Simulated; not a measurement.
# Li3Be2Si2O8, PBE: a self-consistent calculation at fixed positions

Program: an electronic-structure code (development build), plane waves with its own PAW datasets. The cell is a crystal's, with a point defect. It was generated, and needn't be a real material.

## Input

Lengths are in Å, energies in eV and positions fractional. Keys for the starting density, mixing and convergence are left out.

```yaml
crystal:
  lattice:
    - [4.742532, 0.011707, -0.055956]
    - [0.012383, 5.050273, -0.108807]
    - [-0.109073, -0.134831, 6.240316]
  atoms:
    - { symbol: Li, position: [0.00489, 0.14095, 0.562072] }
    - { symbol: Li, position: [0.503027, 0.322661, 0.734039] }
    - { symbol: Li, position: [0.973697, 0.656052, 0.243666] }
    - { symbol: Be, position: [0.512888, 0.332443, 0.240028] }
    - { symbol: Be, position: [0.018825, 0.665832, 0.757276] }
    - { symbol: Si, position: [0.986612, 0.168676, 0.988457] }
    - { symbol: Si, position: [0.53595, 0.81231, 0.524199] }
    - { symbol: O, position: [0.326306, 0.181878, 0.06728] }
    - { symbol: O, position: [0.849985, 0.821222, 0.551923] }
    - { symbol: O, position: [0.419201, 0.16023, 0.46198] }
    - { symbol: O, position: [0.900296, 0.841854, 0.950056] }
    - { symbol: O, position: [0.426251, 0.657827, 0.23539] }
    - { symbol: O, position: [0.9287, 0.342343, 0.731136] }
    - { symbol: O, position: [0.852938, 0.358633, 0.210508] }
    - { symbol: O, position: [0.340846, 0.655967, 0.714555] }
kpoints:
  mp_grid: { grid: [4, 4, 3], shift: [0.0, 0.5, 0.0] }
magnetization:
  spin_polarized: false
scf:
  occupations: { method: fermi_dirac }
  lower_state_search: "off"
hamiltonian:
  pseudopotentials: { kind: paw }
  xc: pbe
basis:
  ecutwfc: 420
```

## Result

- Free energy: -6622.1947 eV per cell, -441.4796 eV per atom (its zero depends on the PAW datasets)
- Energy extrapolated to zero smearing: -6622.0828 eV per cell
- Valence electrons: 69
- k-points at the start of the run: 24
- Spin: not polarised

Electrons near each atom are the smooth valence density's integral over a sphere (radii in Å: Li 1.40, Be 1.31, Si 1.40, O 0.95). The spheres may overlap, only waves up to 11 Å⁻¹ are summed, and the values aren't ionic charges.

| Atom | Electrons |
|---|---|
| Li 1 | 5.38 |
| Li 2 | 3.68 |
| Li 3 | 4.13 |
| Be 4 | 4.30 |
| Be 5 | 4.56 |
| Si 6 | 5.43 |
| Si 7 | 5.77 |
| O 8 | 5.80 |
| O 9 | 6.00 |
| O 10 | 5.69 |
| O 11 | 5.79 |
| O 12 | 5.56 |
| O 13 | 5.82 |
| O 14 | 5.80 |
| O 15 | 5.80 |

Long-wave Fourier components of the smooth valence density, as its integral over the cell times exp(-iG·r), in electrons:

| h k l | d, Å | Re | Im |
|---|---|---|---|
| 0 0 1 | 6.234 | -2.61 | 1.47 |
| 0 1 0 | 5.047 | -2.00 | -1.63 |
| 1 0 0 | 4.741 | 3.01 | 0.74 |
| 0 1 -1 | 4.008 | 1.31 | -3.75 |
| 0 1 1 | 3.842 | -3.84 | -0.97 |
| 1 0 -1 | 3.828 | 5.62 | -7.33 |
| 1 0 1 | 3.722 | 4.23 | 4.29 |
| 1 1 0 | 3.462 | -1.33 | 0.50 |
| 1 -1 0 | 3.449 | 3.22 | -0.48 |
| 0 0 2 | 3.117 | -4.15 | -9.77 |
| 1 1 -1 | 3.094 | 5.10 | -4.12 |
| 1 -1 1 | 3.028 | -3.14 | -0.36 |
| 1 -1 -1 | 3.007 | 6.38 | -3.35 |
| 1 1 1 | 2.963 | -2.79 | 2.10 |

This state isn't known to be the ground state.
